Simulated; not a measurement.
# Mo4Na12, a composed functional: a self-consistent calculation at fixed positions

Program: an electronic-structure code (development build), plane waves with its own PAW datasets. The cell is a slab in vacuum. It was generated, and needn't be a real material.

## Input

Lengths are in Å, energies in eV and positions fractional. Keys for the starting density, mixing and convergence are left out.

```yaml
crystal:
  lattice:
    - [5.6109, 0.0, 0.0]
    - [2.524939, 10.199446, 0.0]
    - [0.0, 0.0, 24.14137098]
  atoms:
    - { symbol: Mo, position: [0.517356, 0.17301, 0.40611442] }
    - { symbol: Mo, position: [0.151425, 0.971082, 0.56983224] }
    - { symbol: Mo, position: [0.234234, 0.70663, 0.38058894] }
    - { symbol: Mo, position: [0.873711, 0.505427, 0.544407] }
    - { symbol: Na, position: [0.955748, 0.235191, 0.35209268] }
    - { symbol: Na, position: [0.603724, 0.039151, 0.51436341] }
    - { symbol: Na, position: [0.778543, 0.629285, 0.43342137] }
    - { symbol: Na, position: [0.418957, 0.437688, 0.59274997] }
    - { symbol: Na, position: [0.386133, 0.433864, 0.45873706] }
    - { symbol: Na, position: [0.012052, 0.245764, 0.62009057] }
    - { symbol: Na, position: [0.111538, 0.972683, 0.4339591] }
    - { symbol: Na, position: [0.748865, 0.780352, 0.59471115] }
    - { symbol: Na, position: [0.635645, 0.90192, 0.35249007] }
    - { symbol: Na, position: [0.27151, 0.711837, 0.51221964] }
    - { symbol: Na, position: [0.991361, 0.237463, 0.48957758] }
    - { symbol: Na, position: [0.638258, 0.043463, 0.64790732] }
kpoints:
  mp_grid: { grid: [4, 2, 1], shift: [0.0, 0.5, 0.0] }
magnetization:
  spin_polarized: false
scf:
  occupations: { method: fermi_dirac, width: 0.0781 }
  lower_state_search: "off"
hamiltonian:
  pseudopotentials: { kind: paw }
  xc: { exchange: r2scan, correlation: pbesol }
efield:
  axis: 3
  dipole_correction: true
  amplitude: -0.214
basis:
  ecutwfc: 500
```

## Result

- Free energy: -37755.3207 eV per cell, -2359.7075 eV per atom (its zero depends on the PAW datasets)
- Energy extrapolated to zero smearing: -37755.1786 eV per cell
- Valence electrons: 164
- k-points at the start of the run: 4
- Spin: not polarised

Electrons near each atom are the smooth valence density's integral over a sphere (radii in Å: Mo 1.40, Na 1.40). The spheres may overlap, only waves up to 11 Å⁻¹ are summed, and the values aren't ionic charges.

| Atom | Electrons |
|---|---|
| Mo 1 | 12.30 |
| Mo 2 | 12.27 |
| Mo 3 | 12.26 |
| Mo 4 | 12.31 |
| Na 5 | 8.23 |
| Na 6 | 8.33 |
| Na 7 | 8.30 |
| Na 8 | 8.26 |
| Na 9 | 8.30 |
| Na 10 | 8.28 |
| Na 11 | 8.32 |
| Na 12 | 8.28 |
| Na 13 | 8.23 |
| Na 14 | 8.32 |
| Na 15 | 8.32 |
| Na 16 | 8.22 |

Long-wave Fourier components of the smooth valence density, as its integral over the cell times exp(-iG·r), in electrons:

| h k l | d, Å | Re | Im |
|---|---|---|---|
| 0 0 1 | 24.141 | -137 | -7.06 |
| 0 0 2 | 12.071 | 71.5 | 7.37 |
| 0 1 0 | 10.199 | 14.1 | -3.56 |
| 0 1 1 | 9.395 | -3.62 | 1.53 |
| 0 1 -1 | 9.395 | -12.0 | 2.45 |
| 0 0 3 | 8.047 | -5.01 | -0.03 |
| 0 1 2 | 7.791 | -10.1 | 2.30 |
| 0 1 -2 | 7.791 | -1.63 | 0.05 |
| 0 1 3 | 6.318 | 14.9 | -4.33 |
| 0 1 -3 | 6.318 | 16.8 | -1.09 |
| 0 0 4 | 6.035 | -31.7 | -9.21 |
| 1 0 0 | 5.447 | 4.77 | 0.99 |
| 1 1 0 | 5.370 | 2.79 | -1.70 |
| 1 0 1 | 5.313 | -10.6 | 5.32 |

This state isn't known to be the ground state.
